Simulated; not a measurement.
# GaNLa3, PBE: a self-consistent calculation at fixed positions

Program: an electronic-structure code (development build), plane waves with its own PAW datasets. The cell is a known structure type with other elements put in, then strained and with its atoms displaced. It was generated, and needn't be a real material.

## Input

Lengths are in Å, energies in eV and positions fractional. Keys for the starting density, mixing and convergence are left out.

```yaml
crystal:
  lattice:
    - [4.776426, -0.003664, 0.003764]
    - [-0.003664, 4.768451, 0.027888]
    - [0.003764, 0.027888, 4.806766]
  atoms:
    - { symbol: Ga, position: [0.009001, 0.015325, 0.988757] }
    - { symbol: "N", position: [0.505095, 0.502041, 0.506039] }
    - { symbol: La, position: [0.509993, 0.492433, 0.002122] }
    - { symbol: La, position: [0.993349, 0.499712, 0.502867] }
    - { symbol: La, position: [0.50279, 0.000449, 0.499619] }
kpoints:
  mp_grid: { grid: [4, 4, 4], shift: [0.5, 0.0, 0.5] }
magnetization:
  spin_polarized: false
scf:
  occupations: { method: fermi_dirac }
  lower_state_search: "off"
hamiltonian:
  pseudopotentials: { kind: paw }
  xc: pbe
basis:
  ecutwfc: 420
```

## Result

- Free energy: -22920.4757 eV per cell, -4584.0951 eV per atom (its zero depends on the PAW datasets)
- Energy extrapolated to zero smearing: -22920.4497 eV per cell
- Valence electrons: 51
- k-points at the start of the run: 32
- Spin: not polarised

Electrons near each atom are the smooth valence density's integral over a sphere (radii in Å: Ga 1.40, N 1.02, La 1.40). The spheres may overlap, only waves up to 11 Å⁻¹ are summed, and the values aren't ionic charges.

| Atom | Electrons |
|---|---|
| Ga 1 | 12.03 |
| N 2 | 5.05 |
| La 3 | 8.46 |
| La 4 | 8.47 |
| La 5 | 8.47 |

Long-wave Fourier components of the smooth valence density, as its integral over the cell times exp(-iG·r), in electrons:

| h k l | d, Å | Re | Im |
|---|---|---|---|
| 0 0 1 | 4.806 | -0.45 | 0.98 |
| 1 0 0 | 4.776 | -0.41 | 0.39 |
| 0 1 0 | 4.768 | -0.44 | -1.40 |
| 0 1 1 | 3.405 | 8.72 | -0.69 |
| 1 0 1 | 3.391 | 8.72 | 0.04 |
| 1 0 -1 | 3.385 | 8.64 | -1.37 |
| 1 -1 0 | 3.377 | 8.67 | -0.34 |
| 1 1 0 | 3.372 | 8.59 | -1.84 |
| 0 1 -1 | 3.365 | 8.58 | -1.69 |
| 1 1 1 | 2.773 | 15.8 | -0.51 |
| 1 -1 -1 | 2.773 | 15.8 | -0.51 |
| 1 -1 1 | 2.754 | 15.5 | 0.76 |
| 1 1 -1 | 2.748 | 15.4 | -1.76 |
| 0 0 2 | 2.403 | 18.2 | 0.75 |

This state isn't known to be the ground state.
